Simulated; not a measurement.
# Zn12ScCuMn2P2O8, r2SCAN: a self-consistent calculation at fixed positions

Program: an electronic-structure code (development build), plane waves with its own PAW datasets. The cell is a stack of two films. It was generated, and needn't be a real material.

## Input

Lengths are in Å, energies in eV and positions fractional. Keys for the starting density, mixing and convergence are left out.

```yaml
crystal:
  lattice:
    - [6.866132, -0.040363, -0.082534]
    - [1.86533, -5.038091, 0.076792]
    - [-0.140473, -0.226388, 11.235019]
  atoms:
    - { symbol: Zn, position: [0.502948, 0.060084, 0.324594] }
    - { symbol: Zn, position: [0.004612, 0.304309, 0.057735] }
    - { symbol: Zn, position: [0.510193, 0.553043, 0.326217] }
    - { symbol: Zn, position: [0.001285, 0.784447, 0.064049] }
    - { symbol: Sc, position: [0.504569, 0.808072, 0.060482] }
    - { symbol: Zn, position: [0.866219, 0.623879, 0.253079] }
    - { symbol: Zn, position: [0.144178, 0.991274, 0.252212] }
    - { symbol: Zn, position: [0.147888, 0.483553, 0.400439] }
    - { symbol: Zn, position: [0.868137, 0.129101, 0.399076] }
    - { symbol: Zn, position: [0.274789, 0.921629, 0.470725] }
    - { symbol: Zn, position: [0.728197, 0.696106, 0.466713] }
    - { symbol: Zn, position: [0.726423, 0.208368, 0.171971] }
    - { symbol: Zn, position: [0.2728, 0.427177, 0.178678] }
    - { symbol: Cu, position: [0.491978, 0.281678, 0.769396] }
    - { symbol: Mn, position: [0.193767, 0.926298, 0.658394] }
    - { symbol: Mn, position: [0.785588, 0.658174, 0.894811] }
    - { symbol: P, position: [0.257409, 0.752537, 0.929659] }
    - { symbol: P, position: [0.719668, 0.826823, 0.624669] }
    - { symbol: O, position: [0.318171, 0.514229, 0.641207] }
    - { symbol: O, position: [0.646915, 0.074943, 0.907719] }
    - { symbol: O, position: [0.471271, 0.606784, 0.86773] }
    - { symbol: O, position: [0.509067, 0.984666, 0.68007] }
    - { symbol: O, position: [0.112669, 0.57069, 0.936957] }
    - { symbol: O, position: [0.873198, 0.01704, 0.612951] }
    - { symbol: O, position: [0.152482, 0.977643, 0.848028] }
    - { symbol: O, position: [0.809547, 0.603162, 0.702351] }
kpoints:
  mp_grid: { grid: [3, 4, 2], shift: [0.5, 0.5, 0.0] }
magnetization:
  spin_polarized: false
scf:
  occupations: { method: fermi_dirac, width: 0.0194 }
  lower_state_search: "off"
hamiltonian:
  pseudopotentials: { kind: paw }
  xc: r2scan
basis:
  ecutwfc: 500
```

## Result

- Free energy: -62541.9022 eV per cell, -2405.4578 eV per atom (its zero depends on the PAW datasets)
- Energy extrapolated to zero smearing: -62541.8909 eV per cell
- Valence electrons: 262
- k-points at the start of the run: 12
- Spin: not polarised

Electrons near each atom are the smooth valence density's integral over a sphere (radii in Å: Zn 1.40, Sc 1.40, Cu 1.40, Mn 1.40, P 1.39, O 0.95). The spheres may overlap, only waves up to 11 Å⁻¹ are summed, and the values aren't ionic charges.

| Atom | Electrons |
|---|---|
| Zn 1 | 11.43 |
| Zn 2 | 11.30 |
| Zn 3 | 11.41 |
| Zn 4 | 11.86 |
| Sc 5 | 9.53 |
| Zn 6 | 11.33 |
| Zn 7 | 11.33 |
| Zn 8 | 11.11 |
| Zn 9 | 11.16 |
| Zn 10 | 11.45 |
| Zn 11 | 11.87 |
| Zn 12 | 11.26 |
| Zn 13 | 11.41 |
| Cu 14 | 18.90 |
| Mn 15 | 14.23 |
| Mn 16 | 14.25 |
| P 17 | 8.61 |
| P 18 | 8.89 |
| O 19 | 5.47 |
| O 20 | 5.51 |
| O 21 | 5.84 |
| O 22 | 5.91 |
| O 23 | 5.88 |
| O 24 | 5.70 |
| O 25 | 5.96 |
| O 26 | 6.02 |

Long-wave Fourier components of the smooth valence density, as its integral over the cell times exp(-iG·r), in electrons:

| h k l | d, Å | Re | Im |
|---|---|---|---|
| 0 0 1 | 11.226 | 1.15 | -16.6 |
| 1 0 0 | 6.422 | -2.14 | -1.02 |
| 1 0 -1 | 5.665 | 7.20 | 27.3 |
| 0 0 2 | 5.613 | -19.6 | 13.7 |
| 1 0 1 | 5.487 | 10.9 | -12.7 |
| 0 1 0 | 5.024 | 5.36 | 21.1 |
| 1 1 0 | 4.882 | -2.20 | 4.47 |
| 0 1 1 | 4.656 | -26.9 | 7.55 |
| 0 1 -1 | 4.519 | -10.1 | -8.69 |
| 1 1 1 | 4.495 | -12.5 | 11.6 |
| 1 1 -1 | 4.459 | 0.21 | 7.99 |
| 1 0 -2 | 4.306 | 40.0 | 21.1 |
| 1 0 2 | 4.151 | 16.6 | -11.3 |
| 0 1 2 | 3.820 | -2.21 | 14.8 |

This state isn't known to be the ground state.
